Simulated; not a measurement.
# Ni2Si2Ca, a composed functional: a self-consistent calculation at fixed positions

Program: an electronic-structure code (development build), plane waves with its own PAW datasets. The cell is strained, with displaced atoms. It was generated, and needn't be a real material.

## Input

Lengths are in Å, energies in eV and positions fractional. Keys for the starting density, mixing and convergence are left out.

```yaml
crystal:
  lattice:
    - [-0.016503, 3.970422, -0.016645]
    - [3.938281, -0.016503, -0.034802]
    - [2.003103, 1.997149, -4.833234]
  atoms:
    - { symbol: Ni, position: [0.253678, 0.747851, 0.504763] }
    - { symbol: Ni, position: [0.758757, 0.240548, 0.506417] }
    - { symbol: Si, position: [0.378918, 0.370701, 0.260514] }
    - { symbol: Si, position: [0.635769, 0.635804, 0.735791] }
    - { symbol: Ca, position: [0.019955, 0.022991, 0.988754] }
kpoints:
  mp_grid: { grid: [5, 5, 4], shift: [0.0, 0.0, 0.0] }
magnetization:
  spin_polarized: false
scf:
  occupations: { method: fermi_dirac }
  lower_state_search: "off"
hamiltonian:
  pseudopotentials: { kind: paw }
  xc: { exchange: r2scan, correlation: pbe }
basis:
  ecutwfc: 500
```

## Result

- Free energy: -14792.3266 eV per cell, -2958.4653 eV per atom (its zero depends on the PAW datasets)
- Energy extrapolated to zero smearing: -14792.2842 eV per cell
- Valence electrons: 54
- k-points at the start of the run: 51
- Spin: not polarised

Electrons near each atom are the smooth valence density's integral over a sphere (radii in Å: Ni 1.38, Si 1.40, Ca 1.40). The spheres may overlap, only waves up to 11 Å⁻¹ are summed, and the values aren't ionic charges.

| Atom | Electrons |
|---|---|
| Ni 1 | 18.04 |
| Ni 2 | 18.04 |
| Si 3 | 3.69 |
| Si 4 | 3.81 |
| Ca 5 | 8.55 |

Long-wave Fourier components of the smooth valence density, as its integral over the cell times exp(-iG·r), in electrons:

| h k l | d, Å | Re | Im |
|---|---|---|---|
| 0 0 1 | 4.807 | -24.8 | 1.67 |
| 1 0 1 | 3.681 | 3.61 | -0.24 |
| 0 1 1 | 3.667 | 3.63 | -0.47 |
| 1 0 0 | 3.659 | 4.58 | -0.73 |
| 0 1 0 | 3.622 | 4.84 | -0.87 |
| 1 -1 0 | 2.808 | -19.3 | 2.06 |
| 1 1 1 | 2.784 | -19.5 | -0.14 |
| 0 1 2 | 2.507 | 5.91 | -0.03 |
| 1 0 2 | 2.504 | 6.25 | -0.02 |
| 1 0 -1 | 2.483 | 5.14 | -0.95 |
| 0 1 -1 | 2.464 | 4.63 | -1.07 |
| 1 -1 -1 | 2.431 | 28.7 | -1.22 |
| 1 1 2 | 2.429 | 28.6 | -2.33 |
| 1 -1 1 | 2.417 | 28.4 | -2.27 |

This state isn't known to be the ground state.
